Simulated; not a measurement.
# PAgCa2, a composed functional: a self-consistent calculation at fixed positions

Program: an electronic-structure code (development build), plane waves with its own PAW datasets. The system is an isolated atom, molecule or cluster in a periodic box.

## Input

Lengths are in Å, energies in eV and positions fractional. Keys for the starting density, mixing and convergence are left out.

```yaml
crystal:
  lattice:
    - [11.679068, 0.0, 0.0]
    - [0.0, 11.679068, 0.0]
    - [0.0, 0.0, 11.679068]
  atoms:
    - { symbol: P, position: [0.5, 0.5, 0.5] }
    - { symbol: Ag, position: [0.351533393, 0.328273535, 0.5] }
    - { symbol: Ca, position: [0.551789293, 0.328273535, 0.323756681] }
    - { symbol: Ca, position: [0.551789293, 0.328273535, 0.676243319] }
kpoints:
  mp_grid: { grid: [1, 1, 1], shift: [0.0, 0.0, 0.0] }
magnetization:
  spin_polarized: false
scf:
  occupations: { method: gaussian, width: 0.0628 }
  lower_state_search: "off"
hamiltonian:
  pseudopotentials: { kind: paw }
  xc: { exchange: r2scan, correlation: pbe }
basis:
  ecutwfc: 500
```

## Result

- Free energy: -12001.2687 eV per cell, -3000.3172 eV per atom (its zero depends on the PAW datasets)
- Energy extrapolated to zero smearing: -12001.2687 eV per cell
- Valence electrons: 44
- k-points at the start of the run: 1
- Spin: not polarised

Electrons near each atom are the smooth valence density's integral over a sphere (radii in Å: P 1.39, Ag 1.40, Ca 1.40). The spheres may overlap, only waves up to 11 Å⁻¹ are summed, and the values aren't ionic charges.

| Atom | Electrons |
|---|---|
| P 1 | 4.16 |
| Ag 2 | 17.94 |
| Ca 3 | 8.26 |
| Ca 4 | 8.26 |

Long-wave Fourier components of the smooth valence density, as its integral over the cell times exp(-iG·r), in electrons:

| h k l | d, Å | Re | Im |
|---|---|---|---|
| 0 0 1 | 11.679 | -32.0 | 0.00 |
| 0 1 0 | 11.679 | -22.4 | -32.3 |
| 1 0 0 | 11.679 | -33.6 | -9.01 |
| 0 1 1 | 8.258 | 16.9 | 22.7 |
| 0 1 -1 | 8.258 | 16.9 | 22.7 |
| 1 0 1 | 8.258 | 23.0 | 11.8 |
| 1 0 -1 | 8.258 | 23.0 | 11.8 |
| 1 1 0 | 8.258 | 9.77 | 28.1 |
| 1 -1 0 | 8.258 | 25.3 | -19.8 |
| 1 1 1 | 6.743 | -2.55 | -20.9 |
| 1 1 -1 | 6.743 | -2.55 | -20.9 |
| 1 -1 1 | 6.743 | -22.9 | 10.1 |
| 1 -1 -1 | 6.743 | -22.9 | 10.1 |
| 0 0 2 | 5.840 | 11.9 | 0.00 |

This state isn't known to be the ground state.
